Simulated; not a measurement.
# V4Ga10, PBE: a self-consistent calculation at fixed positions

Program: an electronic-structure code (development build), plane waves with its own PAW datasets. The cell is strained, with displaced atoms. It was generated, and needn't be a real material.

## Input

Lengths are in Å, energies in eV and positions fractional. Keys for the starting density, mixing and convergence are left out.

```yaml
crystal:
  lattice:
    - [8.776444, 0.002182, -0.001031]
    - [0.002182, 8.713306, 0.000705]
    - [-0.00031, 0.000212, 2.66421]
  atoms:
    - { symbol: V, position: [0.308816, 0.815135, 0.455455] }
    - { symbol: V, position: [0.190113, 0.329674, 0.449546] }
    - { symbol: V, position: [0.68189, 0.192632, 0.499065] }
    - { symbol: V, position: [0.837648, 0.652093, 0.595558] }
    - { symbol: Ga, position: [0.265382, 0.556468, 0.989791] }
    - { symbol: Ga, position: [0.432582, 0.328804, 0.161287] }
    - { symbol: Ga, position: [0.692271, 0.379182, 0.001149] }
    - { symbol: Ga, position: [0.530393, 0.701152, 0.986334] }
    - { symbol: Ga, position: [0.793002, 0.957312, 0.975439] }
    - { symbol: Ga, position: [0.921913, 0.167633, 0.907381] }
    - { symbol: Ga, position: [0.200115, 0.070663, 0.850218] }
    - { symbol: Ga, position: [0.044807, 0.76984, 0.070671] }
    - { symbol: Ga, position: [0.516587, 0.000966, 0.972231] }
    - { symbol: Ga, position: [0.968308, 0.482493, 0.003403] }
kpoints:
  mp_grid: { grid: [2, 2, 7], shift: [0.5, 0.0, 0.0] }
magnetization:
  spin_polarized: false
scf:
  occupations: { method: fermi_dirac }
  lower_state_search: "off"
hamiltonian:
  pseudopotentials: { kind: paw }
  xc: pbe
basis:
  ecutwfc: 420
```

## Result

- Free energy: -49476.2529 eV per cell, -3534.0181 eV per atom (its zero depends on the PAW datasets)
- Energy extrapolated to zero smearing: -49476.1429 eV per cell
- Valence electrons: 182
- k-points at the start of the run: 14
- Spin: not polarised

Electrons near each atom are the smooth valence density's integral over a sphere (radii in Å: V 1.40, Ga 1.40). The spheres may overlap, only waves up to 11 Å⁻¹ are summed, and the values aren't ionic charges.

| Atom | Electrons |
|---|---|
| V 1 | 12.42 |
| V 2 | 12.56 |
| V 3 | 13.26 |
| V 4 | 12.54 |
| Ga 5 | 12.55 |
| Ga 6 | 12.47 |
| Ga 7 | 12.97 |
| Ga 8 | 12.24 |
| Ga 9 | 12.48 |
| Ga 10 | 12.58 |
| Ga 11 | 12.23 |
| Ga 12 | 12.41 |
| Ga 13 | 12.33 |
| Ga 14 | 12.73 |

Long-wave Fourier components of the smooth valence density, as its integral over the cell times exp(-iG·r), in electrons:

| h k l | d, Å | Re | Im |
|---|---|---|---|
| 1 0 0 | 8.776 | 2.14 | 1.56 |
| 0 1 0 | 8.713 | -3.11 | -6.21 |
| 1 1 0 | 6.185 | 1.47 | 8.65 |
| 1 -1 0 | 6.182 | -14.6 | 2.51 |
| 2 0 0 | 4.388 | -10.8 | 4.67 |
| 0 2 0 | 4.357 | -8.63 | -1.05 |
| 2 1 0 | 3.920 | -13.5 | 6.77 |
| 2 -1 0 | 3.918 | 10.1 | -15.1 |
| 1 2 0 | 3.903 | 12.6 | -10.0 |
| 1 -2 0 | 3.901 | -4.33 | 11.7 |
| 2 2 0 | 3.092 | -5.08 | 2.29 |
| 2 -2 0 | 3.091 | -12.3 | 7.13 |
| 3 0 0 | 2.925 | -7.91 | 15.6 |
| 0 3 0 | 2.904 | 15.2 | -13.2 |

This state isn't known to be the ground state.
